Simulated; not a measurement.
# Li2O8P2Ni2, PBE: a self-consistent calculation at fixed positions

Program: an electronic-structure code (development build), plane waves with its own PAW datasets. The cell is disordered. It was generated, and needn't be a real material.

## Input

Lengths are in Å, energies in eV and positions fractional. Keys for the starting density, mixing and convergence are left out.

```yaml
crystal:
  lattice:
    - [4.938781, 0.739005, 0.424669]
    - [-0.877282, 5.102492, 0.274545]
    - [0.141521, -0.525009, 5.401719]
  atoms:
    - { symbol: Li, position: [0.145454, 0.793364, 0.241664] }
    - { symbol: Li, position: [0.798767, 0.437449, 0.424911] }
    - { symbol: O, position: [0.647307, 0.243135, 0.088781] }
    - { symbol: O, position: [0.108931, 0.771418, 0.65051] }
    - { symbol: O, position: [0.952118, 0.256686, 0.74631] }
    - { symbol: O, position: [0.674904, 0.465823, 0.841212] }
    - { symbol: P, position: [0.196165, 0.320819, 0.123893] }
    - { symbol: P, position: [0.373504, 0.23034, 0.708061] }
    - { symbol: O, position: [0.087722, 0.002964, 0.905534] }
    - { symbol: O, position: [0.386115, 0.592548, 0.498001] }
    - { symbol: O, position: [0.523609, 0.574758, 0.141588] }
    - { symbol: O, position: [0.008047, 0.570582, 0.904939] }
    - { symbol: Ni, position: [0.640846, 0.928163, 0.349394] }
    - { symbol: Ni, position: [0.67817, 0.889891, 0.822695] }
kpoints:
  mp_grid: { grid: [4, 4, 4], shift: [0.0, 0.0, 0.0] }
magnetization:
  spin_polarized: false
scf:
  occupations: { method: fermi_dirac }
  lower_state_search: "off"
hamiltonian:
  pseudopotentials: { kind: paw }
  xc: pbe
basis:
  ecutwfc: 420
```

## Result

- Free energy: -18110.1289 eV per cell, -1293.5806 eV per atom (its zero depends on the PAW datasets)
- Energy extrapolated to zero smearing: -18109.9524 eV per cell
- Valence electrons: 100
- k-points at the start of the run: 36
- Spin: not polarised

Electrons near each atom are the smooth valence density's integral over a sphere (radii in Å: Li 1.40, O 0.95, P 1.39, Ni 1.38). The spheres may overlap, only waves up to 11 Å⁻¹ are summed, and the values aren't ionic charges.

| Atom | Electrons |
|---|---|
| Li 1 | 2.97 |
| Li 2 | 2.96 |
| O 3 | 5.46 |
| O 4 | 5.39 |
| O 5 | 5.47 |
| O 6 | 5.50 |
| P 7 | 4.49 |
| P 8 | 4.52 |
| O 9 | 5.53 |
| O 10 | 5.43 |
| O 11 | 5.48 |
| O 12 | 5.44 |
| Ni 13 | 17.28 |
| Ni 14 | 17.30 |

Long-wave Fourier components of the smooth valence density, as its integral over the cell times exp(-iG·r), in electrons:

| h k l | d, Å | Re | Im |
|---|---|---|---|
| 0 0 1 | 5.399 | 8.33 | 12.0 |
| 0 1 0 | 5.178 | 11.1 | 13.3 |
| 1 0 0 | 4.988 | -12.1 | 23.1 |
| 1 0 1 | 3.851 | 3.60 | 19.1 |
| 0 1 -1 | 3.825 | -1.92 | -7.58 |
| 0 1 1 | 3.655 | -3.84 | -5.99 |
| 1 -1 0 | 3.616 | -0.76 | 20.2 |
| 1 1 0 | 3.570 | -8.76 | 8.19 |
| 1 0 -1 | 3.502 | 6.79 | -9.13 |
| 1 -1 1 | 3.155 | 8.59 | -5.01 |
| 1 1 1 | 3.029 | 3.95 | -4.48 |
| 1 1 -1 | 2.929 | -1.63 | -1.00 |
| 1 -1 -1 | 2.873 | 1.80 | -11.6 |
| 0 0 2 | 2.699 | -12.5 | 21.3 |

This state isn't known to be the ground state.
